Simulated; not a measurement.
# PtSnHf, r2SCAN: a self-consistent calculation at fixed positions

Program: an electronic-structure code (development build), plane waves with its own PAW datasets. The cell is a slab in vacuum. It was generated, and needn't be a real material.

## Input

Lengths are in Å, energies in eV and positions fractional. Keys for the starting density, mixing and convergence are left out.

```yaml
crystal:
  lattice:
    - [4.360922, 0.0, 0.0]
    - [2.165273, 3.792938, 0.0]
    - [0.0, 0.0, 12.934356]
  atoms:
    - { symbol: Pt, position: [0.54947, 0.550589, 0.033871] }
    - { symbol: Sn, position: [0.225694, 0.179434, 0.173163] }
    - { symbol: Hf, position: [0.527196, 0.558061, 0.234588] }
kpoints:
  mp_grid: { grid: [5, 5, 1], shift: [0.5, 0.0, 0.0] }
magnetization:
  spin_polarized: false
scf:
  occupations: { method: fermi_dirac }
  lower_state_search: "off"
hamiltonian:
  pseudopotentials: { kind: paw }
  xc: r2scan
basis:
  ecutwfc: 500
```

## Result

- Free energy: -34303.9824 eV per cell, -11434.6608 eV per atom (its zero depends on the PAW datasets)
- Energy extrapolated to zero smearing: -34303.9316 eV per cell
- Valence electrons: 58
- k-points at the start of the run: 13
- Spin: not polarised

Electrons near each atom are the smooth valence density's integral over a sphere (radii in Å: Pt 1.40, Sn 1.40, Hf 1.40). The spheres may overlap, only waves up to 11 Å⁻¹ are summed, and the values aren't ionic charges.

| Atom | Electrons |
|---|---|
| Pt 1 | 16.77 |
| Sn 2 | 12.54 |
| Hf 3 | 24.10 |

Long-wave Fourier components of the smooth valence density, as its integral over the cell times exp(-iG·r), in electrons:

| h k l | d, Å | Re | Im |
|---|---|---|---|
| 0 0 1 | 12.934 | 25.9 | -40.8 |
| 0 0 2 | 6.467 | -15.3 | -21.4 |
| 0 0 3 | 4.311 | -5.37 | 13.0 |
| 0 1 0 | 3.793 | -26.4 | 2.33 |
| 1 0 0 | 3.787 | -30.1 | -2.29 |
| 1 1 0 | 3.774 | 19.3 | -23.0 |
| 0 1 1 | 3.640 | -11.5 | 17.5 |
| 0 1 -1 | 3.640 | -11.8 | -16.2 |
| 1 0 1 | 3.635 | -17.2 | 20.0 |
| 1 0 -1 | 3.635 | -8.83 | -20.4 |
| 1 1 1 | 3.623 | -8.01 | -22.4 |
| 1 1 -1 | 3.623 | 24.1 | 1.09 |
| 0 1 2 | 3.272 | 0.90 | 6.54 |
| 0 1 -2 | 3.272 | 8.03 | -3.61 |

This state isn't known to be the ground state.
